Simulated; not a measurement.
# Te3Ba2, r2SCAN: a self-consistent calculation at fixed positions

Program: an electronic-structure code (development build), plane waves with its own PAW datasets. The cell is a known structure type with other elements put in, at an estimated volume. It was generated, and needn't be a real material.

## Input

Lengths are in Å, energies in eV and positions fractional. Keys for the starting density, mixing and convergence are left out.

```yaml
crystal:
  lattice:
    - [0.922664, -2.059746, -3.79359]
    - [0.0, 2.256955, -3.79359]
    - [9.636558, 2.059746, 3.79359]
  atoms:
    - { symbol: Te, position: [0.0, 0.0, 0.0] }
    - { symbol: Te, position: [0.792, 0.792, 0.376] }
    - { symbol: Te, position: [0.208, 0.208, 0.624] }
    - { symbol: Ba, position: [0.399, 0.399, 0.197] }
    - { symbol: Ba, position: [0.601, 0.601, 0.803] }
kpoints:
  mp_grid: { grid: [5, 5, 2], shift: [0.5, 0.5, 0.0] }
magnetization:
  spin_polarized: false
scf:
  occupations: { method: cold, width: 0.1082 }
  lower_state_search: "off"
hamiltonian:
  pseudopotentials: { kind: paw }
  xc: r2scan
basis:
  ecutwfc: 500
```

## Result

- Free energy: -32917.6902 eV per cell, -6583.5380 eV per atom (its zero depends on the PAW datasets)
- Energy extrapolated to zero smearing: -32917.6949 eV per cell
- Valence electrons: 68
- k-points at the start of the run: 18
- Spin: not polarised

Electrons near each atom are the smooth valence density's integral over a sphere (radii in Å: Te 1.40, Ba 1.40). The spheres may overlap, only waves up to 11 Å⁻¹ are summed, and the values aren't ionic charges.

| Atom | Electrons |
|---|---|
| Te 1 | 14.31 |
| Te 2 | 14.13 |
| Te 3 | 14.13 |
| Ba 4 | 7.48 |
| Ba 5 | 7.48 |

Long-wave Fourier components of the smooth valence density, as its integral over the cell times exp(-iG·r), in electrons:

| h k l | d, Å | Re | Im |
|---|---|---|---|
| 0 0 1 | 10.247 | -0.60 | 0.00 |
| 0 0 2 | 5.123 | 3.11 | 0.00 |
| 1 1 -1 | 3.794 | 9.27 | 0.00 |
| 0 1 0 | 3.794 | 9.27 | 0.00 |
| 1 0 0 | 3.794 | 9.27 | 0.00 |
| 0 1 -1 | 3.710 | -5.19 | 0.00 |
| 1 1 0 | 3.710 | -5.17 | 0.00 |
| 1 0 -1 | 3.710 | -5.19 | 0.00 |
| 0 1 1 | 3.423 | 13.9 | 0.00 |
| 1 1 -2 | 3.423 | 13.8 | 0.00 |
| 1 0 1 | 3.423 | 13.9 | 0.00 |
| 0 0 3 | 3.416 | 18.0 | 0.00 |
| 0 1 -2 | 3.246 | 37.4 | 0.00 |
| 1 0 -2 | 3.246 | 37.4 | 0.00 |

This state isn't known to be the ground state.
